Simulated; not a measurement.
# ISnNi2S4, PBE: a self-consistent calculation at fixed positions

Program: an electronic-structure code (development build), plane waves with its own PAW datasets. The cell is a known structure type with other elements put in, at an estimated volume. It was generated, and needn't be a real material.

## Input

Lengths are in Å, energies in eV and positions fractional. Keys for the starting density, mixing and convergence are left out.

```yaml
crystal:
  lattice:
    - [0.0, 5.69799066, 0.0]
    - [5.69799066, 0.0, 0.0]
    - [2.84899533, 2.84899533, -5.54501778]
  atoms:
    - { symbol: I, position: [0.0, 0.0, 0.0] }
    - { symbol: Sn, position: [0.5, 0.5, 0.0] }
    - { symbol: Ni, position: [0.25, 0.75, 0.5], spin: 2, spin_axis: [-0.86705, 0.46933, 0.16719] }
    - { symbol: Ni, position: [0.75, 0.25, 0.5], spin: 2, spin_axis: [-0.42845, -0.87419, 0.22851] }
    - { symbol: S, position: [0.60342, 0.60342, 0.27356] }
    - { symbol: S, position: [0.39658, 0.87698, 0.72644] }
    - { symbol: S, position: [0.12302, 0.12302, 0.27356] }
    - { symbol: S, position: [0.87698, 0.39658, 0.72644] }
kpoints:
  mp_grid: { grid: [4, 4, 3], shift: [0.5, 0.5, 0.5] }
magnetization:
  noncollinear: true
  spin_orbit: false
scf:
  occupations: { method: fermi_dirac }
hamiltonian:
  pseudopotentials: { kind: paw }
  xc: pbe
basis:
  ecutwfc: 420
```

## Result

- Free energy: -28822.6995 eV per cell, -3602.8374 eV per atom (its zero depends on the PAW datasets)
- Energy extrapolated to zero smearing: -28822.5791 eV per cell
- Valence electrons: 91
- k-points at the start of the run: 16
- Spin: spinor wavefunctions
- Total spin moment of the cell: about (-0.3, -0.1, 0.1) μB

Electrons near each atom are the smooth valence density's integral over a sphere (radii in Å: I 1.40, Sn 1.40, Ni 1.38, S 1.32). The spheres may overlap, only waves up to 11 Å⁻¹ are summed, and the values aren't ionic charges. The spin moments are the program's own, under a smooth weight round each atom that overlaps its neighbours', so an atom can show some of a neighbour's spin and they needn't add up to the total.

| Atom | Electrons | Spin moment (x, y, z), μB |
|---|---|---|
| I 1 | 15.06 | 0.02, 0.01, -0.01 |
| Sn 2 | 12.32 | 0.00, 0.00, 0.00 |
| Ni 3 | 17.44 | -0.16, -0.05, 0.05 |
| Ni 4 | 17.44 | -0.16, -0.05, 0.05 |
| S 5 | 5.36 | -0.01, 0.00, 0.00 |
| S 6 | 5.36 | -0.01, 0.00, 0.00 |
| S 7 | 5.36 | -0.01, 0.00, 0.00 |
| S 8 | 5.36 | -0.01, 0.00, 0.00 |

Long-wave Fourier components of the smooth valence density, as its integral over the cell times exp(-iG·r), in electrons:

| h k l | d, Å | Re | Im |
|---|---|---|---|
| 0 0 1 | 5.545 | -9.98 | 0.00 |
| 0 1 0 | 5.068 | 1.89 | 0.00 |
| 0 1 1 | 5.068 | 1.89 | 0.00 |
| 1 0 0 | 5.068 | 1.89 | 0.00 |
| 1 0 1 | 5.068 | 1.89 | 0.00 |
| 1 1 1 | 4.029 | -8.14 | 0.00 |
| 1 -1 0 | 4.029 | -8.14 | 0.00 |
| 1 1 0 | 3.260 | 47.5 | -11.6 |
| 1 1 2 | 3.260 | 47.5 | 11.6 |
| 1 -1 1 | 3.260 | 47.5 | -11.6 |
| 1 -1 -1 | 3.260 | 47.5 | 11.6 |
| 0 1 2 | 3.101 | 2.60 | 0.00 |
| 0 1 -1 | 3.101 | 2.60 | 0.00 |
| 1 0 2 | 3.101 | 2.60 | 0.00 |

This state isn't known to be the ground state.
